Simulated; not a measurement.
# Ag3SIF6K2Mn2, PBE: a self-consistent calculation at fixed positions

Program: an electronic-structure code (development build), plane waves with its own PAW datasets. The cell is a stack of two films. It was generated, and needn't be a real material.

## Input

Lengths are in Å, energies in eV and positions fractional. Keys for the starting density, mixing and convergence are left out.

```yaml
crystal:
  lattice:
    - [4.544564, 0.073214, -0.06804]
    - [0.073214, 4.704233, -0.044441]
    - [-0.204732, -0.133722, 14.163219]
  atoms:
    - { symbol: Ag, position: [0.313576, 0.356179, 0.312171] }
    - { symbol: Ag, position: [0.81153, 0.859616, 0.311123] }
    - { symbol: Ag, position: [0.80465, 0.357871, 0.103506] }
    - { symbol: S, position: [0.809627, 0.357258, 0.311793] }
    - { symbol: I, position: [0.311006, 0.877243, 0.103543] }
    - { symbol: F, position: [0.297918, 0.182126, 0.649078] }
    - { symbol: F, position: [0.297283, 0.174475, 0.913546] }
    - { symbol: F, position: [0.30419, 0.666423, 0.520025] }
    - { symbol: F, position: [0.288822, 0.677607, 0.780214] }
    - { symbol: F, position: [0.793767, 0.680181, 0.651417] }
    - { symbol: F, position: [0.776911, 0.689423, 0.911607] }
    - { symbol: K, position: [0.777193, 0.199206, 0.518943] }
    - { symbol: K, position: [0.798103, 0.190154, 0.786462] }
    - { symbol: Mn, position: [0.296562, 0.694703, 0.654954] }
    - { symbol: Mn, position: [0.293107, 0.672836, 0.912614] }
kpoints:
  mp_grid: { grid: [4, 4, 2], shift: [0.5, 0.0, 0.0] }
magnetization:
  spin_polarized: false
scf:
  occupations: { method: fermi_dirac }
  lower_state_search: "off"
hamiltonian:
  pseudopotentials: { kind: paw }
  xc: pbe
basis:
  ecutwfc: 420
```

## Result

- Free energy: -46910.5829 eV per cell, -3127.3722 eV per atom (its zero depends on the PAW datasets)
- Energy extrapolated to zero smearing: -46910.2879 eV per cell
- Valence electrons: 170
- k-points at the start of the run: 16
- Spin: not polarised

Electrons near each atom are the smooth valence density's integral over a sphere (radii in Å: Ag 1.40, S 1.32, I 1.40, F 0.96, K 1.40, Mn 1.40). The spheres may overlap, only waves up to 11 Å⁻¹ are summed, and the values aren't ionic charges.

| Atom | Electrons |
|---|---|
| Ag 1 | 18.19 |
| Ag 2 | 18.09 |
| Ag 3 | 17.75 |
| S 4 | 5.69 |
| I 5 | 15.04 |
| F 6 | 6.64 |
| F 7 | 6.63 |
| F 8 | 6.67 |
| F 9 | 6.78 |
| F 10 | 6.65 |
| F 11 | 6.63 |
| K 12 | 7.82 |
| K 13 | 7.81 |
| Mn 14 | 14.63 |
| Mn 15 | 14.13 |

Long-wave Fourier components of the smooth valence density, as its integral over the cell times exp(-iG·r), in electrons:

| h k l | d, Å | Re | Im |
|---|---|---|---|
| 0 0 1 | 14.157 | 7.50 | -5.59 |
| 0 0 2 | 7.078 | -15.8 | -2.42 |
| 0 0 3 | 4.719 | 24.6 | 13.3 |
| 0 1 0 | 4.702 | -13.7 | 15.0 |
| 1 0 0 | 4.542 | -6.71 | -16.3 |
| 0 1 -1 | 4.487 | 19.7 | 6.91 |
| 0 1 1 | 4.438 | -20.0 | -1.94 |
| 1 0 -1 | 4.361 | -20.9 | 3.39 |
| 1 0 1 | 4.288 | 20.0 | -9.08 |
| 0 1 -2 | 3.950 | -0.66 | 2.92 |
| 0 1 2 | 3.884 | 0.51 | 0.01 |
| 1 0 -2 | 3.874 | -1.64 | -3.54 |
| 1 0 2 | 3.773 | -3.43 | -1.95 |
| 0 0 4 | 3.539 | -34.4 | -25.0 |

This state isn't known to be the ground state.
